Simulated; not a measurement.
# TiO6CuSr2, PBE: a self-consistent calculation at fixed positions

Program: an electronic-structure code (development build), plane waves with its own PAW datasets. The cell is a known structure type with other elements put in, then strained and with its atoms displaced. It was generated, and needn't be a real material.

## Input

Lengths are in Å, energies in eV and positions fractional. Keys for the starting density, mixing and convergence are left out.

```yaml
crystal:
  lattice:
    - [0.028636, 3.933113, 3.932091]
    - [3.900271, 0.023988, 3.936739]
    - [3.96529, 4.00278, -0.041031]
  atoms:
    - { symbol: Ti, position: [0.017907, 0.024682, 0.992861] }
    - { symbol: O, position: [0.768625, 0.32288, 0.141304] }
    - { symbol: O, position: [0.271193, 0.736236, 0.263339] }
    - { symbol: O, position: [0.206481, 0.736417, 0.780304] }
    - { symbol: O, position: [0.753492, 0.2157, 0.782529] }
    - { symbol: O, position: [0.200636, 0.289028, 0.736287] }
    - { symbol: O, position: [0.748963, 0.709635, 0.258991] }
    - { symbol: Cu, position: [0.509953, 0.442337, 0.509364] }
    - { symbol: Sr, position: [0.281585, 0.224909, 0.201417] }
    - { symbol: Sr, position: [0.75215, 0.723217, 0.805841] }
kpoints:
  mp_grid: { grid: [4, 4, 4], shift: [0.0, 0.0, 0.0] }
magnetization:
  spin_polarized: false
scf:
  occupations: { method: cold, width: 0.0598 }
  lower_state_search: "off"
hamiltonian:
  pseudopotentials: { kind: paw }
  xc: pbe
basis:
  ecutwfc: 420
```

## Result

- Free energy: -19621.7381 eV per cell, -1962.1738 eV per atom (its zero depends on the PAW datasets)
- Energy extrapolated to zero smearing: -19621.7368 eV per cell
- Valence electrons: 87
- k-points at the start of the run: 36
- Spin: not polarised

Electrons near each atom are the smooth valence density's integral over a sphere (radii in Å: Ti 1.40, O 0.95, Cu 1.40, Sr 1.40). The spheres may overlap, only waves up to 11 Å⁻¹ are summed, and the values aren't ionic charges.

| Atom | Electrons |
|---|---|
| Ti 1 | 12.35 |
| O 2 | 5.79 |
| O 3 | 5.61 |
| O 4 | 5.58 |
| O 5 | 5.65 |
| O 6 | 5.76 |
| O 7 | 5.53 |
| Cu 8 | 19.12 |
| Sr 9 | 8.07 |
| Sr 10 | 8.32 |

Long-wave Fourier components of the smooth valence density, as its integral over the cell times exp(-iG·r), in electrons:

| h k l | d, Å | Re | Im |
|---|---|---|---|
| 0 0 1 | 4.621 | 1.49 | 2.35 |
| 1 1 1 | 4.557 | -11.4 | -6.12 |
| 0 1 0 | 4.520 | -11.2 | -6.54 |
| 1 0 0 | 4.513 | -5.44 | 0.62 |
| 1 0 1 | 3.955 | 21.8 | 6.24 |
| 1 1 0 | 3.955 | 20.5 | -0.21 |
| 0 1 1 | 3.917 | 22.4 | 1.83 |
| 1 1 2 | 2.817 | 20.4 | 1.88 |
| 0 1 -1 | 2.812 | 17.0 | 0.64 |
| 1 0 -1 | 2.796 | 21.5 | -1.27 |
| 2 1 1 | 2.781 | 20.2 | -0.17 |
| 1 2 1 | 2.771 | 17.9 | 6.55 |
| 1 -1 0 | 2.751 | 18.5 | -6.69 |
| 1 0 2 | 2.408 | -8.89 | 5.10 |

This state isn't known to be the ground state.
